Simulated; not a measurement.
# Se4SnCdRu2, r2SCAN: a self-consistent calculation at fixed positions

Program: an electronic-structure code (development build), plane waves with its own PAW datasets. The cell is a known structure type with other elements put in, then strained and with its atoms displaced. It was generated, and needn't be a real material.

## Input

Lengths are in Å, energies in eV and positions fractional. Keys for the starting density, mixing and convergence are left out.

```yaml
crystal:
  lattice:
    - [0.013685, 5.734047, 0.041418]
    - [5.775016, 0.013685, 0.074755]
    - [2.821283, 2.833383, -5.48896]
  atoms:
    - { symbol: Se, position: [0.434417, 0.427238, 0.681983] }
    - { symbol: Se, position: [0.599767, 0.085262, 0.26445] }
    - { symbol: Se, position: [0.853182, 0.889439, 0.741032] }
    - { symbol: Se, position: [0.110991, 0.574352, 0.287546] }
    - { symbol: Sn, position: [0.511181, 0.581354, 0.946851] }
    - { symbol: Cd, position: [0.958056, 0.950918, 0.01702] }
    - { symbol: Ru, position: [0.747861, 0.271176, 0.476702] }
    - { symbol: Ru, position: [0.293889, 0.746207, 0.47095] }
kpoints:
  mp_grid: { grid: [4, 4, 3], shift: [0.0, 0.0, 0.5] }
magnetization:
  spin_polarized: false
scf:
  occupations: { method: gaussian, width: 0.0828 }
  lower_state_search: "off"
hamiltonian:
  pseudopotentials: { kind: paw }
  xc: r2scan
basis:
  ecutwfc: 500
```

## Result

- Free energy: -47996.9889 eV per cell, -5999.6236 eV per atom (its zero depends on the PAW datasets)
- Energy extrapolated to zero smearing: -47996.9766 eV per cell
- Valence electrons: 130
- k-points at the start of the run: 26
- Spin: not polarised

Electrons near each atom are the smooth valence density's integral over a sphere (radii in Å: Se 1.40, Sn 1.40, Cd 1.40, Ru 1.40). The spheres may overlap, only waves up to 11 Å⁻¹ are summed, and the values aren't ionic charges.

| Atom | Electrons |
|---|---|
| Se 1 | 15.63 |
| Se 2 | 15.51 |
| Se 3 | 15.57 |
| Se 4 | 15.49 |
| Sn 5 | 12.64 |
| Cd 6 | 18.94 |
| Ru 7 | 15.47 |
| Ru 8 | 15.57 |

Long-wave Fourier components of the smooth valence density, as its integral over the cell times exp(-iG·r), in electrons:

| h k l | d, Å | Re | Im |
|---|---|---|---|
| 0 0 1 | 5.545 | -9.86 | -3.44 |
| 0 1 0 | 5.177 | 2.19 | 12.7 |
| 1 0 0 | 5.123 | -3.42 | 10.5 |
| 0 1 1 | 5.067 | 10.4 | 6.32 |
| 1 0 1 | 5.064 | 6.26 | 0.58 |
| 1 1 1 | 4.077 | -0.49 | 13.5 |
| 1 -1 0 | 4.059 | 1.49 | 11.7 |
| 1 1 0 | 3.331 | 37.9 | 40.7 |
| 1 -1 1 | 3.288 | 40.5 | 49.0 |
| 1 -1 -1 | 3.263 | 39.1 | -47.4 |
| 1 1 2 | 3.241 | 47.6 | -36.4 |
| 0 1 -1 | 3.151 | 16.9 | 13.0 |
| 1 0 -1 | 3.128 | 16.3 | 11.6 |
| 1 0 2 | 3.087 | 5.63 | -1.23 |

This state isn't known to be the ground state.
